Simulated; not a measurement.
# Cu2S4SnCo, r2SCAN: a self-consistent calculation at fixed positions

Program: an electronic-structure code (development build), plane waves with its own PAW datasets. The cell is a known structure type with other elements put in, at an estimated volume. It was generated, and needn't be a real material.

## Input

Lengths are in Å, energies in eV and positions fractional. Keys for the starting density, mixing and convergence are left out.

```yaml
crystal:
  lattice:
    - [5.42721453, 0.0, 0.0]
    - [0.0, 5.42721453, 0.0]
    - [0.0, 0.0, 5.42721453]
  atoms:
    - { symbol: Cu, position: [0.0, 0.5, 0.5003] }
    - { symbol: Cu, position: [0.5, 0.0, 0.4997] }
    - { symbol: S, position: [0.2552, 0.2551, 0.2554] }
    - { symbol: S, position: [0.2551, 0.7448, 0.7446] }
    - { symbol: S, position: [0.7448, 0.7449, 0.2554] }
    - { symbol: S, position: [0.7449, 0.2552, 0.7446] }
    - { symbol: Sn, position: [0.0, 0.0, 0.0] }
    - { symbol: Co, position: [0.5, 0.5, 0.0] }
kpoints:
  mp_grid: { grid: [4, 4, 4], shift: [0.5, 0.5, 0.5] }
magnetization:
  spin_polarized: true
scf:
  occupations: { method: fermi_dirac, width: 0.0982 }
hamiltonian:
  pseudopotentials: { kind: paw }
  xc: r2scan
basis:
  ecutwfc: 500
```

## Result

- Free energy: -28059.5024 eV per cell, -3507.4378 eV per atom (its zero depends on the PAW datasets)
- Energy extrapolated to zero smearing: -28059.4960 eV per cell
- Valence electrons: 93
- k-points at the start of the run: 8
- Spin: collinear
- Total spin moment of the cell: about 3.0 μB

Electrons near each atom are the smooth valence density's integral over a sphere (radii in Å: Cu 1.40, S 1.32, Sn 1.40, Co 1.39). The spheres may overlap, only waves up to 11 Å⁻¹ are summed, and the values aren't ionic charges. The spin moments are the program's own, from other spheres that don't overlap.

| Atom | Electrons | Spin moment, μB |
|---|---|---|
| Cu 1 | 18.67 | 0.07 |
| Cu 2 | 18.67 | 0.07 |
| S 3 | 5.48 | 0.06 |
| S 4 | 5.48 | 0.06 |
| S 5 | 5.48 | 0.06 |
| S 6 | 5.48 | 0.06 |
| Sn 7 | 12.34 | 0.00 |
| Co 8 | 16.39 | 2.33 |

Long-wave Fourier components of the smooth valence density, as the integral over the cell of the density times exp(-iG·r), in electrons:

| h k l | d, Å | Re | Im |
|---|---|---|---|
| 0 0 1 | 5.427 | -8.71 | 0.00 |
| 0 1 0 | 5.427 | -4.43 | 0.00 |
| 1 0 0 | 5.427 | -4.43 | 0.00 |
| 0 1 1 | 3.838 | -4.26 | -0.07 |
| 0 1 -1 | 3.838 | -4.26 | 0.07 |
| 1 0 1 | 3.838 | -4.26 | 0.07 |
| 1 0 -1 | 3.838 | -4.26 | -0.07 |
| 1 1 0 | 3.838 | -8.61 | 0.00 |
| 1 -1 0 | 3.838 | -8.61 | 0.00 |
| 1 1 1 | 3.133 | 50.8 | 11.3 |
| 1 1 -1 | 3.133 | 50.8 | -11.3 |
| 1 -1 1 | 3.133 | 50.8 | -11.3 |
| 1 -1 -1 | 3.133 | 50.8 | 11.3 |
| 0 0 2 | 2.714 | 38.5 | 0.00 |

This state isn't known to be the ground state.
